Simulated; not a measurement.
# Sr2B4Rh4, r2SCAN: a self-consistent calculation at fixed positions

Program: an electronic-structure code (development build), plane waves with its own PAW datasets. The cell is a known structure type with other elements put in, at an estimated volume. It was generated, and needn't be a real material.

## Input

Lengths are in Å, energies in eV and positions fractional. Keys for the starting density, mixing and convergence are left out.

```yaml
crystal:
  lattice:
    - [0.0, 4.70585238, 3.01596882]
    - [0.0, -4.70585238, 3.01596882]
    - [5.36589312, 0.0, -3.01596882]
  atoms:
    - { symbol: Sr, position: [0.0, 0.0, 0.0] }
    - { symbol: Sr, position: [0.75, 0.25, 0.5] }
    - { symbol: B, position: [0.323, 0.677, 0.0] }
    - { symbol: B, position: [0.677, 0.323, 0.0] }
    - { symbol: B, position: [0.427, 0.573, 0.5] }
    - { symbol: B, position: [0.073, 0.927, 0.5] }
    - { symbol: Rh, position: [0.3698, 0.3698, 0.7396] }
    - { symbol: Rh, position: [0.6302, 0.6302, 0.2604] }
    - { symbol: Rh, position: [0.3802, 0.8802, 0.7604] }
    - { symbol: Rh, position: [0.1198, 0.6198, 0.2396] }
kpoints:
  mp_grid: { grid: [4, 4, 4], shift: [0.0, 0.0, 0.0] }
magnetization:
  spin_polarized: false
scf:
  occupations: { method: fermi_dirac }
  lower_state_search: "off"
hamiltonian:
  pseudopotentials: { kind: paw }
  xc: r2scan
basis:
  ecutwfc: 500
```

## Result

- Free energy: -33403.9882 eV per cell, -3340.3988 eV per atom (its zero depends on the PAW datasets)
- Energy extrapolated to zero smearing: -33403.9539 eV per cell
- Valence electrons: 100
- k-points at the start of the run: 18
- Spin: not polarised

Electrons near each atom are the smooth valence density's integral over a sphere (radii in Å: Sr 1.40, B 1.15, Rh 1.40). The spheres may overlap, only waves up to 11 Å⁻¹ are summed, and the values aren't ionic charges.

| Atom | Electrons |
|---|---|
| Sr 1 | 8.10 |
| Sr 2 | 8.10 |
| B 3 | 2.94 |
| B 4 | 2.94 |
| B 5 | 2.94 |
| B 6 | 2.94 |
| Rh 7 | 16.68 |
| Rh 8 | 16.68 |
| Rh 9 | 16.68 |
| Rh 10 | 16.68 |

Long-wave Fourier components of the smooth valence density, as its integral over the cell times exp(-iG·r), in electrons:

| h k l | d, Å | Re | Im |
|---|---|---|---|
| 0 1 0 | 4.590 | -14.0 | 14.0 |
| 0 1 -1 | 4.590 | -14.0 | -14.0 |
| 1 0 0 | 4.590 | -14.0 | -14.0 |
| 1 0 -1 | 4.590 | -14.0 | 14.0 |
| 1 -1 1 | 3.538 | 3.56 | 0.00 |
| 1 -1 -1 | 3.538 | 3.56 | 0.00 |
| 0 1 1 | 2.925 | 19.6 | 19.6 |
| 0 1 -2 | 2.925 | 19.6 | -19.6 |
| 1 0 1 | 2.925 | 19.6 | -19.6 |
| 1 0 -2 | 2.925 | 19.6 | 19.6 |
| 1 -2 0 | 2.694 | -7.07 | 7.07 |
| 1 -2 1 | 2.694 | -7.07 | -7.07 |
| 2 -1 0 | 2.694 | -7.07 | 7.07 |
| 2 -1 -1 | 2.694 | -7.07 | -7.07 |

This state isn't known to be the ground state.
